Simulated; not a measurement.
# S4SnHgCu2, PBEsol: a self-consistent calculation at fixed positions

Program: an electronic-structure code (development build), plane waves with its own PAW datasets. The cell is disordered. It was generated, and needn't be a real material.

## Input

Lengths are in Å, energies in eV and positions fractional. Keys for the starting density, mixing and convergence are left out.

```yaml
crystal:
  lattice:
    - [4.881203, -0.532778, -0.213434]
    - [0.518427, 6.455225, -0.441293]
    - [0.543834, 0.906553, 5.275145]
  atoms:
    - { symbol: S, position: [0.059057, 0.650142, 0.26531] }
    - { symbol: S, position: [0.875423, 0.028386, 0.932608] }
    - { symbol: S, position: [0.03219, 0.331151, 0.599839] }
    - { symbol: S, position: [0.4293, 0.221586, 0.876214] }
    - { symbol: Sn, position: [0.727702, 0.601125, 0.864401] }
    - { symbol: Hg, position: [0.760124, 0.998934, 0.435871] }
    - { symbol: Cu, position: [0.248386, 0.823912, 0.671551] }
    - { symbol: Cu, position: [0.543477, 0.442302, 0.390014] }
kpoints:
  mp_grid: { grid: [4, 3, 4], shift: [0.0, 0.0, 0.5] }
magnetization:
  spin_polarized: false
scf:
  occupations: { method: fermi_dirac }
hamiltonian:
  pseudopotentials: { kind: paw }
  xc: pbesol
basis:
  ecutwfc: 420
```

## Result

- Free energy: -36331.1557 eV per cell, -4541.3945 eV per atom (its zero depends on the PAW datasets)
- Energy extrapolated to zero smearing: -36331.0927 eV per cell
- Valence electrons: 96
- k-points at the start of the run: 24
- Spin: not polarised

Electrons near each atom are the smooth valence density's integral over a sphere (radii in Å: S 1.32, Sn 1.40, Hg 1.40, Cu 1.40). The spheres may overlap, only waves up to 11 Å⁻¹ are summed, and the values aren't ionic charges.

| Atom | Electrons |
|---|---|
| S 1 | 5.04 |
| S 2 | 5.11 |
| S 3 | 5.10 |
| S 4 | 5.03 |
| Sn 5 | 12.08 |
| Hg 6 | 18.52 |
| Cu 7 | 18.10 |
| Cu 8 | 18.05 |

Long-wave Fourier components of the smooth valence density, as its integral over the cell times exp(-iG·r), in electrons:

| h k l | d, Å | Re | Im |
|---|---|---|---|
| 0 1 0 | 6.449 | -0.07 | 10.8 |
| 0 0 1 | 5.343 | -26.2 | 9.30 |
| 1 0 0 | 4.909 | -9.25 | 13.6 |
| 0 1 1 | 4.357 | -18.7 | 7.69 |
| 1 -1 0 | 3.964 | 5.44 | -8.01 |
| 0 1 -1 | 3.909 | 7.63 | -6.62 |
| 1 1 0 | 3.851 | 24.0 | 6.36 |
| 1 0 1 | 3.694 | 21.2 | 4.79 |
| 1 0 -1 | 3.541 | -7.20 | -7.17 |
| 1 1 1 | 3.282 | 0.58 | -12.1 |
| 1 -1 -1 | 3.235 | -4.85 | 4.26 |
| 0 2 0 | 3.225 | 15.5 | 11.6 |
| 1 -1 1 | 3.134 | 10.8 | -19.8 |
| 1 1 -1 | 2.987 | -36.3 | -8.65 |

This state isn't known to be the ground state.
